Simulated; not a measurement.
# Ca4H4Br4, revPBE: a self-consistent calculation at fixed positions

Program: an electronic-structure code (development build), plane waves with its own PAW datasets. The cell is strained, with displaced atoms. It was generated, and needn't be a real material.

## Input

Lengths are in Å, energies in eV and positions fractional. Keys for the starting density, mixing and convergence are left out.

```yaml
crystal:
  lattice:
    - [7.578382, -0.017578, 0.003223]
    - [-0.008789, 3.777752, -0.002269]
    - [0.003304, -0.004654, 7.745609]
  atoms:
    - { symbol: Ca, position: [0.998614, 0.454641, 0.118857] }
    - { symbol: Ca, position: [0.51583, 0.480545, 0.151019] }
    - { symbol: Ca, position: [0.239667, 0.96285, 0.849767] }
    - { symbol: Ca, position: [0.759985, 0.023478, 0.849207] }
    - { symbol: H, position: [0.00481, 0.006963, 0.004994] }
    - { symbol: H, position: [0.494096, 0.94087, 0.000998] }
    - { symbol: H, position: [0.23823, 0.49456, 0.984183] }
    - { symbol: H, position: [0.721495, 0.533602, 0.009328] }
    - { symbol: Br, position: [0.014336, 0.534433, 0.668145] }
    - { symbol: Br, position: [0.483912, 0.463455, 0.648592] }
    - { symbol: Br, position: [0.266212, 0.008717, 0.361184] }
    - { symbol: Br, position: [0.778787, 0.094019, 0.321429] }
kpoints:
  mp_grid: { grid: [3, 5, 3], shift: [0.5, 0.5, 0.0] }
magnetization:
  spin_polarized: false
scf:
  occupations: { method: gaussian, width: 0.1286 }
  lower_state_search: "off"
hamiltonian:
  pseudopotentials: { kind: paw }
  xc: revpbe
basis:
  ecutwfc: 420
```

## Result

- Free energy: -18507.7301 eV per cell, -1542.3108 eV per atom (its zero depends on the PAW datasets)
- Energy extrapolated to zero smearing: -18507.7301 eV per cell
- Valence electrons: 72
- k-points at the start of the run: 23
- Spin: not polarised

Electrons near each atom are the smooth valence density's integral over a sphere (radii in Å: Ca 1.40, H 0.66, Br 1.40). The spheres may overlap, only waves up to 11 Å⁻¹ are summed, and the values aren't ionic charges.

| Atom | Electrons |
|---|---|
| Ca 1 | 8.62 |
| Ca 2 | 8.53 |
| Ca 3 | 8.56 |
| Ca 4 | 8.44 |
| H 5 | 0.75 |
| H 6 | 0.69 |
| H 7 | 0.72 |
| H 8 | 0.73 |
| Br 9 | 6.16 |
| Br 10 | 6.12 |
| Br 11 | 6.10 |
| Br 12 | 6.18 |

Long-wave Fourier components of the smooth valence density, as its integral over the cell times exp(-iG·r), in electrons:

| h k l | d, Å | Re | Im |
|---|---|---|---|
| 0 0 1 | 7.746 | 12.6 | 1.16 |
| 1 0 0 | 7.578 | 1.49 | -0.45 |
| 1 0 1 | 5.419 | 4.59 | 3.83 |
| 1 0 -1 | 5.415 | -0.13 | 0.42 |
| 0 0 2 | 3.873 | -8.95 | -0.44 |
| 2 0 0 | 3.789 | 0.25 | 0.70 |
| 0 1 0 | 3.778 | -0.49 | -4.24 |
| 1 0 2 | 3.450 | 2.17 | -0.62 |
| 1 0 -2 | 3.447 | -0.16 | -2.52 |
| 2 0 1 | 3.405 | 1.68 | -9.67 |
| 2 0 -1 | 3.403 | 0.04 | 5.27 |
| 0 1 -1 | 3.397 | 3.54 | -7.35 |
| 0 1 1 | 3.394 | -4.91 | 7.58 |
| 1 -1 0 | 3.387 | -2.74 | -0.50 |

This state isn't known to be the ground state.
